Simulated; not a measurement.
# Au2Ba2S8B2, a composed functional: a self-consistent calculation at fixed positions

Program: an electronic-structure code (development build), plane waves with its own PAW datasets. The cell is a known structure type with other elements put in, then strained and with its atoms displaced. It was generated, and needn't be a real material.

## Input

Lengths are in Å, energies in eV and positions fractional. Keys for the starting density, mixing and convergence are left out.

```yaml
crystal:
  lattice:
    - [-0.008353, 6.019597, 0.067399]
    - [7.456946, -3.019821, 0.106276]
    - [1.373727, -0.081939, -7.018426]
  atoms:
    - { symbol: Au, position: [0.4422, 0.910037, 0.245914] }
    - { symbol: Au, position: [0.559478, 0.10041, 0.763626] }
    - { symbol: Ba, position: [0.819124, 0.634314, 0.703732] }
    - { symbol: Ba, position: [0.187815, 0.373862, 0.312244] }
    - { symbol: S, position: [0.33563, 0.679095, 0.550899] }
    - { symbol: S, position: [0.658452, 0.317998, 0.46348] }
    - { symbol: S, position: [0.982624, 0.930638, 0.32611] }
    - { symbol: S, position: [0.023834, 0.074329, 0.678333] }
    - { symbol: S, position: [0.59947, 0.71261, 0.057812] }
    - { symbol: S, position: [0.886554, 0.270896, 0.939672] }
    - { symbol: S, position: [0.406475, 0.283433, 0.938998] }
    - { symbol: S, position: [0.124372, 0.732753, 0.069893] }
    - { symbol: B, position: [0.884123, 0.791633, 0.154162] }
    - { symbol: B, position: [0.104657, 0.190628, 0.858232] }
kpoints:
  mp_grid: { grid: [3, 3, 3], shift: [0.5, 0.0, 0.0] }
magnetization:
  spin_polarized: false
scf:
  occupations: { method: fermi_dirac, width: 0.0305 }
  lower_state_search: "off"
hamiltonian:
  pseudopotentials: { kind: paw }
  xc: { exchange: { rpw86: 0.66, pbe: 0.34 }, correlation: lda }
total_charge: 2
basis:
  ecutwfc: 420
```

## Result

- Free energy: -46460.8978 eV per cell, -3318.6356 eV per atom (its zero depends on the PAW datasets)
- Energy extrapolated to zero smearing: -46460.8786 eV per cell
- Valence electrons: 110
- k-points at the start of the run: 14
- Spin: not polarised

Electrons near each atom are the smooth valence density's integral over a sphere (radii in Å: Au 1.40, Ba 1.40, S 1.32, B 1.15). The spheres may overlap, only waves up to 11 Å⁻¹ are summed, and the values aren't ionic charges.

| Atom | Electrons |
|---|---|
| Au 1 | 17.57 |
| Au 2 | 17.63 |
| Ba 3 | 7.33 |
| Ba 4 | 7.33 |
| S 5 | 5.12 |
| S 6 | 5.14 |
| S 7 | 5.43 |
| S 8 | 5.53 |
| S 9 | 5.46 |
| S 10 | 5.47 |
| S 11 | 5.43 |
| S 12 | 5.46 |
| B 13 | 3.50 |
| B 14 | 3.57 |

Long-wave Fourier components of the smooth valence density, as its integral over the cell times exp(-iG·r), in electrons:

| h k l | d, Å | Re | Im |
|---|---|---|---|
| 0 1 0 | 7.341 | 20.6 | -0.75 |
| 0 0 1 | 7.042 | 3.98 | 0.43 |
| 0 1 1 | 5.590 | 23.2 | -0.81 |
| 1 0 0 | 5.572 | -17.6 | -0.22 |
| 1 -1 0 | 5.566 | -18.6 | -1.05 |
| 0 1 -1 | 4.691 | -17.1 | 0.33 |
| 1 -1 -1 | 4.563 | -11.2 | -0.92 |
| 1 0 1 | 4.468 | -17.7 | 1.06 |
| 1 0 -1 | 4.277 | 14.5 | 0.79 |
| 1 -1 1 | 4.193 | 10.0 | -0.11 |
| 1 1 0 | 3.800 | -11.4 | 0.71 |
| 1 -2 0 | 3.794 | -16.6 | -1.40 |
| 0 2 0 | 3.670 | -6.79 | -1.16 |
| 1 -2 -1 | 3.570 | -16.9 | -2.10 |

This state isn't known to be the ground state.
